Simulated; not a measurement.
# Mg4Gd2, PBE: a self-consistent calculation at fixed positions

Program: an electronic-structure code (development build), plane waves with its own PAW datasets. The cell is strained, with displaced atoms. It was generated, and needn't be a real material.

## Input

Lengths are in Å, energies in eV and positions fractional. Keys for the starting density, mixing and convergence are left out.

```yaml
crystal:
  lattice:
    - [-0.006911, 4.274532, 4.431289]
    - [4.259978, 0.0758, 4.348578]
    - [4.340471, 4.272315, -0.004693]
  atoms:
    - { symbol: Mg, position: [0.529693, 0.589109, 0.717017] }
    - { symbol: Mg, position: [0.218077, 0.604185, 0.585219] }
    - { symbol: Mg, position: [0.722038, 0.661604, 0.058154] }
    - { symbol: Mg, position: [0.595461, 0.110565, 0.670397] }
    - { symbol: Gd, position: [0.981062, 0.020332, 0.034788], spin: 7.0 }
    - { symbol: Gd, position: [0.209152, 0.232384, 0.304421], spin: -7.0 }
kpoints:
  mp_grid: { grid: [4, 4, 4], shift: [0.0, 0.0, 0.0] }
magnetization:
  spin_polarized: true
scf:
  occupations: { method: tetrahedron }
hamiltonian:
  pseudopotentials: { kind: paw }
  xc: pbe
basis:
  ecutwfc: 420
```

## Result

- Free energy: -26358.3563 eV per cell, -4393.0594 eV per atom (its zero depends on the PAW datasets)
- Valence electrons: 76
- k-points at the start of the run: 36
- Spin: collinear
- Total spin moment of the cell: about 0.0 μB

Electrons near each atom are the smooth valence density's integral over a sphere (radii in Å: Mg 1.40, Gd 1.40). The spheres may overlap, only waves up to 11 Å⁻¹ are summed, and the values aren't ionic charges. The spin moments are the program's own, from other spheres that don't overlap.

| Atom | Electrons | Spin moment, μB |
|---|---|---|
| Mg 1 | 9.02 | 0.00 |
| Mg 2 | 9.05 | -0.01 |
| Mg 3 | 8.97 | 0.00 |
| Mg 4 | 9.01 | 0.00 |
| Gd 5 | 15.65 | 7.08 |
| Gd 6 | 15.67 | -7.08 |

Long-wave Fourier components of the smooth valence density, as its integral over the cell times exp(-iG·r), in electrons:

| h k l | d, Å | Re | Im |
|---|---|---|---|
| 1 0 0 | 5.009 | 2.49 | -5.68 |
| 0 0 1 | 5.007 | 3.91 | 0.73 |
| 1 1 1 | 5.001 | -3.43 | 4.62 |
| 0 1 0 | 4.884 | 3.64 | -4.34 |
| 1 1 0 | 4.391 | 2.19 | -0.72 |
| 0 1 1 | 4.303 | -0.20 | -0.68 |
| 1 0 1 | 4.234 | 3.59 | -0.75 |
| 1 0 -1 | 3.105 | 19.5 | 31.0 |
| 2 1 1 | 3.076 | 21.6 | -3.37 |
| 1 1 2 | 3.045 | 19.4 | -7.16 |
| 1 2 1 | 3.042 | 19.4 | -10.8 |
| 0 1 -1 | 3.021 | 19.4 | 11.4 |
| 1 -1 0 | 2.992 | 21.0 | 7.92 |
| 2 1 0 | 2.658 | 9.44 | 1.86 |

This state isn't known to be the ground state.
